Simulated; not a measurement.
# Se4Nb2Na2, r2SCAN: a self-consistent calculation at fixed positions

Program: an electronic-structure code (development build), plane waves with its own PAW datasets. The cell is strained, with displaced atoms. It was generated, and needn't be a real material.

## Input

Lengths are in Å, energies in eV and positions fractional. Keys for the starting density, mixing and convergence are left out.

```yaml
crystal:
  lattice:
    - [1.784097, 3.071844, 0.012373]
    - [-1.752097, 3.053368, 0.012782]
    - [-0.001809, 0.064201, 15.620867]
  atoms:
    - { symbol: Se, position: [0.300725, 0.335247, 0.140389] }
    - { symbol: Se, position: [0.703657, 0.623049, 0.649539] }
    - { symbol: Se, position: [0.376938, 0.341243, 0.354231] }
    - { symbol: Se, position: [0.642696, 0.693379, 0.847693] }
    - { symbol: Nb, position: [0.974845, 0.061404, 0.242118] }
    - { symbol: Nb, position: [0.951787, 0.050755, 0.753371] }
    - { symbol: Na, position: [0.980601, 0.022783, 0.998186] }
    - { symbol: Na, position: [0.96852, 0.007152, 0.506405] }
kpoints:
  mp_grid: { grid: [6, 6, 2], shift: [0.5, 0.5, 0.5] }
magnetization:
  spin_polarized: false
scf:
  occupations: { method: fermi_dirac }
  lower_state_search: "off"
hamiltonian:
  pseudopotentials: { kind: paw }
  xc: r2scan
basis:
  ecutwfc: 500
```

## Result

- Free energy: -34025.1896 eV per cell, -4253.1487 eV per atom (its zero depends on the PAW datasets)
- Energy extrapolated to zero smearing: -34025.1863 eV per cell
- Valence electrons: 108
- k-points at the start of the run: 36
- Spin: not polarised

Electrons near each atom are the smooth valence density's integral over a sphere (radii in Å: Se 1.40, Nb 1.40, Na 1.40). The spheres may overlap, only waves up to 11 Å⁻¹ are summed, and the values aren't ionic charges.

| Atom | Electrons |
|---|---|
| Se 1 | 15.32 |
| Se 2 | 15.33 |
| Se 3 | 15.18 |
| Se 4 | 15.40 |
| Nb 5 | 11.31 |
| Nb 6 | 11.53 |
| Na 7 | 8.24 |
| Na 8 | 8.23 |

Long-wave Fourier components of the smooth valence density, as the integral over the cell of the density times exp(-iG·r), in electrons:

| h k l | d, Å | Re | Im |
|---|---|---|---|
| 0 0 1 | 15.620 | 1.09 | 1.40 |
| 0 0 2 | 7.810 | -22.9 | -1.53 |
| 0 0 3 | 5.207 | -1.67 | -2.73 |
| 0 0 4 | 3.905 | -11.4 | -2.11 |
| 0 0 5 | 3.124 | 1.75 | 1.34 |
| 1 0 0 | 3.076 | 5.21 | 6.35 |
| 1 1 0 | 3.062 | 6.68 | -0.92 |
| 0 1 0 | 3.049 | 2.84 | -6.68 |
| 1 0 1 | 3.021 | -29.6 | -2.73 |
| 1 0 -1 | 3.016 | 31.7 | -4.54 |
| 1 1 1 | 3.010 | 25.9 | -3.06 |
| 1 1 -1 | 3.001 | -31.8 | -1.34 |
| 0 1 1 | 2.995 | -26.5 | 0.27 |
| 0 1 -1 | 2.990 | 32.2 | 0.10 |

This state isn't known to be the ground state.
